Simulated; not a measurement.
# Sn4P2Li2O, PBE: a self-consistent calculation at fixed positions

Program: an electronic-structure code (development build), plane waves with its own PAW datasets. The cell is a crystal's, with a point defect. It was generated, and needn't be a real material.

## Input

Lengths are in Å, energies in eV and positions fractional. Keys for the starting density, mixing and convergence are left out.

```yaml
crystal:
  lattice:
    - [4.099568, 0.097994, 0.178142]
    - [1.850621, -8.772948, 0.187976]
    - [-0.181308, 0.049529, -4.24396]
  atoms:
    - { symbol: Sn, position: [0.442817, 0.072568, 0.757802] }
    - { symbol: Sn, position: [0.590088, 0.919292, 0.223469] }
    - { symbol: P, position: [0.137963, 0.798493, 0.768271] }
    - { symbol: P, position: [0.919899, 0.183796, 0.221257] }
    - { symbol: Sn, position: [0.749611, 0.488115, 0.743546] }
    - { symbol: Sn, position: [0.226278, 0.535154, 0.261014] }
    - { symbol: Li, position: [0.332189, 0.376671, 0.767319] }
    - { symbol: Li, position: [0.675261, 0.635784, 0.236496] }
    - { symbol: O, position: [0.01103, 0.004019, 0.619987] }
kpoints:
  mp_grid: { grid: [5, 2, 4], shift: [0.0, 0.5, 0.0] }
magnetization:
  spin_polarized: false
scf:
  occupations: { method: fermi_dirac }
  lower_state_search: "off"
hamiltonian:
  pseudopotentials: { kind: paw }
  xc: pbe
basis:
  ecutwfc: 420
```

## Result

- Free energy: -26576.7528 eV per cell, -2952.9725 eV per atom (its zero depends on the PAW datasets)
- Energy extrapolated to zero smearing: -26576.6910 eV per cell
- Valence electrons: 78
- k-points at the start of the run: 20
- Spin: not polarised

Electrons near each atom are the smooth valence density's integral over a sphere (radii in Å: Sn 1.40, P 1.39, Li 1.40, O 0.95). The spheres may overlap, only waves up to 11 Å⁻¹ are summed, and the values aren't ionic charges.

| Atom | Electrons |
|---|---|
| Sn 1 | 12.63 |
| Sn 2 | 12.48 |
| P 3 | 4.37 |
| P 4 | 4.09 |
| Sn 5 | 12.47 |
| Sn 6 | 12.49 |
| Li 7 | 3.54 |
| Li 8 | 3.73 |
| O 9 | 5.70 |

Long-wave Fourier components of the smooth valence density, as its integral over the cell times exp(-iG·r), in electrons:

| h k l | d, Å | Re | Im |
|---|---|---|---|
| 0 1 0 | 8.812 | 2.47 | 2.62 |
| 0 2 0 | 4.406 | 32.2 | -3.12 |
| 0 0 1 | 4.231 | -1.32 | 3.62 |
| 1 0 0 | 4.022 | -9.23 | 0.95 |
| 1 1 0 | 3.938 | -10.0 | 0.55 |
| 0 1 -1 | 3.853 | -10.8 | -2.75 |
| 0 1 1 | 3.776 | 9.40 | 3.48 |
| 1 -1 0 | 3.432 | -7.27 | 0.99 |
| 1 2 0 | 3.281 | -11.8 | 0.17 |
| 0 2 -1 | 3.092 | -6.23 | -3.43 |
| 1 0 -1 | 3.038 | -1.11 | 0.53 |
| 1 1 -1 | 3.021 | -15.7 | -3.30 |
| 0 2 1 | 3.013 | -0.70 | 5.59 |
| 0 3 0 | 2.938 | -7.91 | 2.09 |

This state isn't known to be the ground state.
